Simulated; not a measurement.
# Se4Sn4, PBEsol: a self-consistent calculation at fixed positions

Program: an electronic-structure code (development build), plane waves with its own PAW datasets. The cell is a known structure type with other elements put in, at an estimated volume. It was generated, and needn't be a real material.

## Input

Lengths are in Å, energies in eV and positions fractional. Keys for the starting density, mixing and convergence are left out.

```yaml
crystal:
  lattice:
    - [11.751096, 0.0, 0.0]
    - [0.0, 4.18318, 0.0]
    - [0.0, 0.0, 4.547254]
  atoms:
    - { symbol: Se, position: [0.8508, 0.25, 0.4793] }
    - { symbol: Se, position: [0.6492, 0.75, 0.9793] }
    - { symbol: Se, position: [0.3508, 0.25, 0.0207] }
    - { symbol: Se, position: [0.1492, 0.75, 0.5207] }
    - { symbol: Sn, position: [0.1194, 0.25, 0.1198] }
    - { symbol: Sn, position: [0.3806, 0.75, 0.6198] }
    - { symbol: Sn, position: [0.6194, 0.25, 0.3802] }
    - { symbol: Sn, position: [0.8806, 0.75, 0.8802] }
kpoints:
  mp_grid: { grid: [2, 4, 4], shift: [0.0, 0.5, 0.0] }
magnetization:
  spin_polarized: false
scf:
  occupations: { method: fermi_dirac }
  lower_state_search: "off"
hamiltonian:
  pseudopotentials: { kind: paw }
  xc: pbesol
basis:
  ecutwfc: 420
```

## Result

- Free energy: -45499.2627 eV per cell, -5687.4078 eV per atom (its zero depends on the PAW datasets)
- Energy extrapolated to zero smearing: -45499.2609 eV per cell
- Valence electrons: 120
- k-points at the start of the run: 12
- Spin: not polarised

Electrons near each atom are the smooth valence density's integral over a sphere (radii in Å: Se 1.40, Sn 1.40). The spheres may overlap, only waves up to 11 Å⁻¹ are summed, and the values aren't ionic charges.

| Atom | Electrons |
|---|---|
| Se 1 | 14.96 |
| Se 2 | 14.96 |
| Se 3 | 14.96 |
| Se 4 | 14.96 |
| Sn 5 | 12.06 |
| Sn 6 | 12.06 |
| Sn 7 | 12.06 |
| Sn 8 | 12.06 |

Long-wave Fourier components of the smooth valence density, as its integral over the cell times exp(-iG·r), in electrons:

| h k l | d, Å | Re | Im |
|---|---|---|---|
| 2 0 0 | 5.875 | -13.7 | 0.00 |
| 1 0 1 | 4.241 | -8.50 | 0.00 |
| 1 0 -1 | 4.241 | -8.50 | 0.00 |
| 2 0 1 | 3.596 | -19.3 | 0.00 |
| 2 0 -1 | 3.596 | 19.3 | 0.00 |
| 2 1 0 | 3.408 | 9.16 | 0.00 |
| 2 -1 0 | 3.408 | -9.16 | 0.00 |
| 0 1 1 | 3.079 | -28.2 | 0.00 |
| 0 1 -1 | 3.079 | 28.2 | 0.00 |
| 1 1 1 | 2.978 | -50.7 | 0.00 |
| 1 1 -1 | 2.978 | -50.7 | 0.00 |
| 1 -1 1 | 2.978 | 50.7 | 0.00 |
| 1 -1 -1 | 2.978 | 50.7 | 0.00 |
| 3 0 1 | 2.968 | 26.0 | 0.00 |

This state isn't known to be the ground state.
